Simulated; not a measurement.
# Zn2Fe4O8, PBE +U: a self-consistent calculation at fixed positions

Program: an electronic-structure code (development build), plane waves with its own PAW datasets. The cell matches entry 9006893 of the Crystallography Open Database, at 1.038 times its volume per atom.

## Input

Lengths are in Å, energies in eV and positions fractional. Keys for the starting density, mixing and convergence are left out.

```yaml
crystal:
  lattice:
    - [0.0, 4.2739295, 4.2739295]
    - [4.2739295, 0.0, 4.2739295]
    - [4.2739295, 4.2739295, 0.0]
  atoms:
    - { symbol: Zn, position: [0.125, 0.125, 0.125] }
    - { symbol: Zn, position: [0.875, 0.875, 0.875] }
    - { symbol: Fe, position: [0.5, 0.5, 0.5] }
    - { symbol: Fe, position: [0.0, 0.5, 0.5] }
    - { symbol: Fe, position: [0.5, 0.5, 0.0] }
    - { symbol: Fe, position: [0.5, 0.0, 0.5] }
    - { symbol: O, position: [0.2605, 0.2605, 0.2605] }
    - { symbol: O, position: [0.2815, 0.7395, 0.7395] }
    - { symbol: O, position: [0.2605, 0.2605, 0.7185] }
    - { symbol: O, position: [0.7395, 0.2815, 0.7395] }
    - { symbol: O, position: [0.7185, 0.2605, 0.2605] }
    - { symbol: O, position: [0.7395, 0.7395, 0.7395] }
    - { symbol: O, position: [0.2605, 0.7185, 0.2605] }
    - { symbol: O, position: [0.7395, 0.7395, 0.2815] }
kpoints:
  mp_grid: { grid: [4, 4, 4], shift: [0.0, 0.0, 0.0] }
magnetization:
  spin_polarized: true
scf:
  occupations: { method: fermi_dirac }
hamiltonian:
  pseudopotentials: { kind: paw }
  xc: pbe
  hubbard:
    projectors: all-electron-ortho-atomic
    sites:
      - { species: Fe, l: d, u_eff: 2.47 }
      - { species: O, l: p, u_eff: 4.47 }
basis:
  ecutwfc: 420
```

## Result

- Free energy: -29081.9192 eV per cell, -2077.2799 eV per atom (its zero depends on the PAW datasets)
- Energy extrapolated to zero smearing: -29081.9190 eV per cell
- Valence electrons: 136
- k-points at the start of the run: 36 (the crystal's symmetry wasn't imposed)
- Spin: collinear
- Total spin moment of the cell: about -20.0 μB

Electrons near each atom are the smooth valence density's integral over a sphere (radii in Å: Zn 1.40, Fe 1.40, O 0.95). The spheres may overlap, only waves up to 11 Å⁻¹ are summed, and the values aren't ionic charges. The spin moments are the program's own, from other spheres that don't overlap.

| Atom | Electrons | Spin moment, μB |
|---|---|---|
| Zn 1 | 11.53 | -0.03 |
| Zn 2 | 11.53 | -0.03 |
| Fe 3 | 15.54 | -4.03 |
| Fe 4 | 15.54 | -4.03 |
| Fe 5 | 15.54 | -4.03 |
| Fe 6 | 15.54 | -4.03 |
| O 7 | 5.76 | -0.29 |
| O 8 | 5.76 | -0.29 |
| O 9 | 5.76 | -0.29 |
| O 10 | 5.76 | -0.29 |
| O 11 | 5.76 | -0.29 |
| O 12 | 5.76 | -0.29 |
| O 13 | 5.76 | -0.29 |
| O 14 | 5.76 | -0.29 |

Long-wave Fourier components of the smooth valence density, as its integral over the cell times exp(-iG·r), in electrons:

| h k l | d, Å | Re | Im |
|---|---|---|---|
| 0 0 1 | 4.935 | -17.1 | 0.00 |
| 0 1 0 | 4.935 | -17.1 | 0.00 |
| 1 0 0 | 4.935 | -17.1 | 0.00 |
| 1 1 1 | 4.935 | 17.1 | 0.00 |
| 0 1 -1 | 3.022 | 17.4 | 0.00 |
| 1 0 -1 | 3.022 | 17.4 | 0.00 |
| 1 1 2 | 3.022 | -17.4 | 0.00 |
| 1 2 1 | 3.022 | -17.4 | 0.00 |
| 1 -1 0 | 3.022 | 17.4 | 0.00 |
| 2 1 1 | 3.022 | -17.4 | 0.00 |
| 0 1 2 | 2.577 | -30.1 | 0.00 |
| 0 2 1 | 2.577 | -30.1 | 0.00 |
| 1 0 2 | 2.577 | -30.1 | 0.00 |
| 1 1 -1 | 2.577 | 30.1 | 0.00 |

This state isn't known to be the ground state.
